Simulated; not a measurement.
# S4Pd2, BLYP: a self-consistent calculation at fixed positions

Program: an electronic-structure code (development build), plane waves with its own PAW datasets. The cell is a known structure type with other elements put in, then strained and with its atoms displaced. It was generated, and needn't be a real material.

## Input

Lengths are in Å, energies in eV and positions fractional. Keys for the starting density, mixing and convergence are left out.

```yaml
crystal:
  lattice:
    - [3.632487, 0.025745, 0.012937]
    - [0.025745, 3.672813, 0.006578]
    - [0.026396, 0.01342, 7.416379]
  atoms:
    - { symbol: S, position: [0.995541, 0.979727, 0.991966] }
    - { symbol: S, position: [0.532838, 0.480987, 0.001278] }
    - { symbol: S, position: [0.493687, 0.977329, 0.620627] }
    - { symbol: S, position: [0.024415, 0.537126, 0.358272] }
    - { symbol: Pd, position: [0.501135, 0.015541, 0.268066] }
    - { symbol: Pd, position: [0.020047, 0.509124, 0.721472] }
kpoints:
  mp_grid: { grid: [5, 5, 3], shift: [0.5, 0.5, 0.5] }
magnetization:
  spin_polarized: false
scf:
  occupations: { method: fermi_dirac }
  lower_state_search: "off"
hamiltonian:
  pseudopotentials: { kind: paw }
  xc: blyp
basis:
  ecutwfc: 420
```

## Result

- Free energy: -17598.5852 eV per cell, -2933.0975 eV per atom (its zero depends on the PAW datasets)
- Energy extrapolated to zero smearing: -17598.4953 eV per cell
- Valence electrons: 60
- k-points at the start of the run: 38
- Spin: not polarised

Electrons near each atom are the smooth valence density's integral over a sphere (radii in Å: S 1.32, Pd 1.40). The spheres may overlap, only waves up to 11 Å⁻¹ are summed, and the values aren't ionic charges.

| Atom | Electrons |
|---|---|
| S 1 | 5.21 |
| S 2 | 5.22 |
| S 3 | 5.14 |
| S 4 | 5.15 |
| Pd 5 | 17.17 |
| Pd 6 | 17.12 |

Long-wave Fourier components of the smooth valence density, as its integral over the cell times exp(-iG·r), in electrons:

| h k l | d, Å | Re | Im |
|---|---|---|---|
| 0 0 1 | 7.416 | -1.58 | -0.41 |
| 0 0 2 | 3.708 | -19.2 | -1.47 |
| 0 1 0 | 3.672 | 0.00 | 0.76 |
| 1 0 0 | 3.632 | -0.07 | -1.45 |
| 0 1 1 | 3.296 | -1.20 | -20.7 |
| 0 1 -1 | 3.287 | 2.17 | 19.3 |
| 1 0 1 | 3.271 | 0.92 | 21.5 |
| 1 0 -1 | 3.253 | -1.77 | -18.9 |
| 0 1 2 | 2.614 | 0.39 | 2.69 |
| 0 1 -2 | 2.605 | -0.13 | -2.00 |
| 1 0 2 | 2.604 | -0.26 | -0.20 |
| 1 1 0 | 2.601 | -20.1 | 3.47 |
| 1 0 -2 | 2.586 | 0.24 | 3.50 |
| 1 -1 0 | 2.564 | -20.2 | -0.99 |

This state isn't known to be the ground state.
